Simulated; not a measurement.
# GeW2, PBE: a self-consistent calculation at fixed positions

Program: an electronic-structure code (development build), plane waves with its own PAW datasets. The cell is a known structure type with other elements put in, then strained and with its atoms displaced. It was generated, and needn't be a real material.

## Input

Lengths are in Å, energies in eV and positions fractional. Keys for the starting density, mixing and convergence are left out.

```yaml
crystal:
  lattice:
    - [-0.007611, 2.882775, 2.809179]
    - [2.795511, 0.013435, 2.788134]
    - [2.812215, 2.878433, -0.003269]
  atoms:
    - { symbol: Ge, position: [0.993203, 0.994496, 0.997993] }
    - { symbol: W, position: [0.242655, 0.250915, 0.267103] }
    - { symbol: W, position: [0.736193, 0.767376, 0.786774] }
kpoints:
  mp_grid: { grid: [6, 6, 6], shift: [0.0, 0.5, 0.5] }
magnetization:
  spin_polarized: false
scf:
  occupations: { method: fermi_dirac }
  lower_state_search: "off"
hamiltonian:
  pseudopotentials: { kind: paw }
  xc: pbe
basis:
  ecutwfc: 420
```

## Result

- Free energy: -25060.5381 eV per cell, -8353.5127 eV per atom (its zero depends on the PAW datasets)
- Energy extrapolated to zero smearing: -25060.4855 eV per cell
- Valence electrons: 42
- k-points at the start of the run: 108
- Spin: not polarised

Electrons near each atom are the smooth valence density's integral over a sphere (radii in Å: Ge 1.40, W 1.40). The spheres may overlap, only waves up to 11 Å⁻¹ are summed, and the values aren't ionic charges.

| Atom | Electrons |
|---|---|
| Ge 1 | 14.40 |
| W 2 | 12.92 |
| W 3 | 12.94 |

Long-wave Fourier components of the smooth valence density, as its integral over the cell times exp(-iG·r), in electrons:

| h k l | d, Å | Re | Im |
|---|---|---|---|
| 1 0 0 | 3.277 | 9.84 | 0.41 |
| 0 0 1 | 3.270 | 11.2 | -0.02 |
| 1 1 1 | 3.265 | 8.60 | 1.19 |
| 0 1 0 | 3.244 | 11.0 | 0.32 |
| 1 0 1 | 2.874 | -4.46 | 1.99 |
| 0 1 1 | 2.808 | -3.81 | 3.52 |
| 1 1 0 | 2.800 | -4.24 | 0.61 |
| 2 1 1 | 2.012 | 15.1 | 0.24 |
| 1 1 2 | 2.011 | 14.7 | -1.75 |
| 1 -1 0 | 2.005 | 15.1 | 1.02 |
| 0 1 -1 | 1.999 | 15.0 | 1.03 |
| 1 0 -1 | 1.991 | 14.7 | 2.01 |
| 1 2 1 | 1.974 | 14.4 | -0.70 |
| 2 1 2 | 1.728 | 6.97 | 0.72 |

This state isn't known to be the ground state.
